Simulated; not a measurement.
# Si2Hf2Se2, PBEsol: a self-consistent calculation at fixed positions

Program: an electronic-structure code (development build), plane waves with its own PAW datasets. The cell is a known structure type with other elements put in, at an estimated volume. It was generated, and needn't be a real material.

## Input

Lengths are in Å, energies in eV and positions fractional. Keys for the starting density, mixing and convergence are left out.

```yaml
crystal:
  lattice:
    - [3.662752, 0.0, 0.0]
    - [0.0, 3.662752, 0.0]
    - [0.0, 0.0, 8.056026]
  atoms:
    - { symbol: Si, position: [0.0, 0.0, 0.0] }
    - { symbol: Si, position: [0.5, 0.5, 0.0] }
    - { symbol: Hf, position: [0.0, 0.5, 0.275] }
    - { symbol: Hf, position: [0.5, 0.0, 0.725] }
    - { symbol: Se, position: [0.0, 0.5, 0.617] }
    - { symbol: Se, position: [0.5, 0.0, 0.383] }
kpoints:
  mp_grid: { grid: [5, 5, 3], shift: [0.5, 0.5, 0.5] }
magnetization:
  spin_polarized: false
scf:
  occupations: { method: fermi_dirac }
  lower_state_search: "off"
hamiltonian:
  pseudopotentials: { kind: paw }
  xc: pbesol
basis:
  ecutwfc: 420
```

## Result

- Free energy: -43293.5802 eV per cell, -7215.5967 eV per atom (its zero depends on the PAW datasets)
- Energy extrapolated to zero smearing: -43293.5470 eV per cell
- Valence electrons: 92
- k-points at the start of the run: 12
- Spin: not polarised

Electrons near each atom are the smooth valence density's integral over a sphere (radii in Å: Si 1.40, Hf 1.40, Se 1.40). The spheres may overlap, only waves up to 11 Å⁻¹ are summed, and the values aren't ionic charges.

| Atom | Electrons |
|---|---|
| Si 1 | 3.42 |
| Si 2 | 3.42 |
| Hf 3 | 24.04 |
| Hf 4 | 24.04 |
| Se 5 | 15.29 |
| Se 6 | 15.29 |

Long-wave Fourier components of the smooth valence density, as its integral over the cell times exp(-iG·r), in electrons:

| h k l | d, Å | Re | Im |
|---|---|---|---|
| 0 0 1 | 8.056 | -23.1 | 0.00 |
| 0 0 2 | 4.028 | -32.2 | 0.00 |
| 0 1 1 | 3.334 | 0.00 | 21.1 |
| 0 1 -1 | 3.334 | 0.00 | -21.1 |
| 1 0 1 | 3.334 | 0.00 | -21.1 |
| 1 0 -1 | 3.334 | 0.00 | 21.1 |
| 0 1 2 | 2.710 | 0.00 | 10.3 |
| 0 1 -2 | 2.710 | 0.00 | -10.3 |
| 1 0 2 | 2.710 | 0.00 | -10.3 |
| 1 0 -2 | 2.710 | 0.00 | 10.3 |
| 0 0 3 | 2.685 | 27.7 | 0.00 |
| 1 1 0 | 2.590 | -49.6 | 0.00 |
| 1 -1 0 | 2.590 | -49.6 | 0.00 |
| 1 1 1 | 2.466 | 19.7 | 0.00 |

This state isn't known to be the ground state.
